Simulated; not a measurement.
# CdCl2, r2SCAN +U: a self-consistent calculation at fixed positions

Program: an electronic-structure code (development build), plane waves with its own PAW datasets. The cell matches entry 9009125 of the Crystallography Open Database, at 1.025 times its volume per atom.

## Input

Lengths are in Å, energies in eV and positions fractional. Keys for the starting density, mixing and convergence are left out.

```yaml
crystal:
  lattice:
    - [3.881329, 0.0, 0.0]
    - [-1.940665, 3.361332, 0.0]
    - [-1.940665, 1.120444, 5.86736]
  atoms:
    - { symbol: Cd, position: [0.0, 0.0, 0.0] }
    - { symbol: Cl, position: [0.25, 0.75, 0.75] }
    - { symbol: Cl, position: [0.75, 0.25, 0.25] }
kpoints:
  mp_grid: { grid: [5, 5, 3], shift: [0.0, 0.0, 0.0] }
magnetization:
  spin_polarized: false
scf:
  occupations: { method: fermi_dirac }
  lower_state_search: "off"
hamiltonian:
  pseudopotentials: { kind: paw }
  xc: r2scan
  hubbard:
    projectors: all-electron-ortho-atomic
    sites: [{ species: Cd, l: d, u_eff: 5.27 }]
basis:
  ecutwfc: 500
```

## Result

- Free energy: -10439.3099 eV per cell, -3479.7700 eV per atom (its zero depends on the PAW datasets)
- Energy extrapolated to zero smearing: -10439.3099 eV per cell
- Valence electrons: 34
- k-points at the start of the run: 24
- Spin: not polarised

Electrons near each atom are the smooth valence density's integral over a sphere (radii in Å: Cd 1.40, Cl 1.28). The spheres may overlap, only waves up to 11 Å⁻¹ are summed, and the values aren't ionic charges.

| Atom | Electrons |
|---|---|
| Cd 1 | 18.52 |
| Cl 2 | 6.21 |
| Cl 3 | 6.21 |

Eigenvalues of the Hubbard occupation matrices (for one spin):

- Cd 1 4d: 1.00 1.00 1.00 1.00 1.00

Long-wave Fourier components of the smooth valence density, as its integral over the cell times exp(-iG·r), in electrons:

| h k l | d, Å | Re | Im |
|---|---|---|---|
| 0 0 1 | 5.867 | 17.6 | 0.00 |
| 1 0 0 | 3.302 | 14.2 | 0.00 |
| 0 1 0 | 3.302 | 14.2 | 0.00 |
| 1 -1 -1 | 3.302 | 14.2 | 0.00 |
| 1 -1 0 | 3.140 | 6.34 | 0.00 |
| 0 1 1 | 3.140 | 6.34 | 0.00 |
| 1 0 -1 | 3.140 | 6.34 | 0.00 |
| 0 0 2 | 2.934 | 6.52 | 0.00 |
| 1 0 1 | 2.671 | 18.2 | 0.00 |
| 0 1 -1 | 2.671 | 18.2 | 0.00 |
| 1 -1 -2 | 2.671 | 18.2 | 0.00 |
| 1 -1 1 | 2.431 | 11.4 | 0.00 |
| 0 1 2 | 2.431 | 11.4 | 0.00 |
| 1 0 -2 | 2.431 | 11.4 | 0.00 |

This state isn't known to be the ground state.
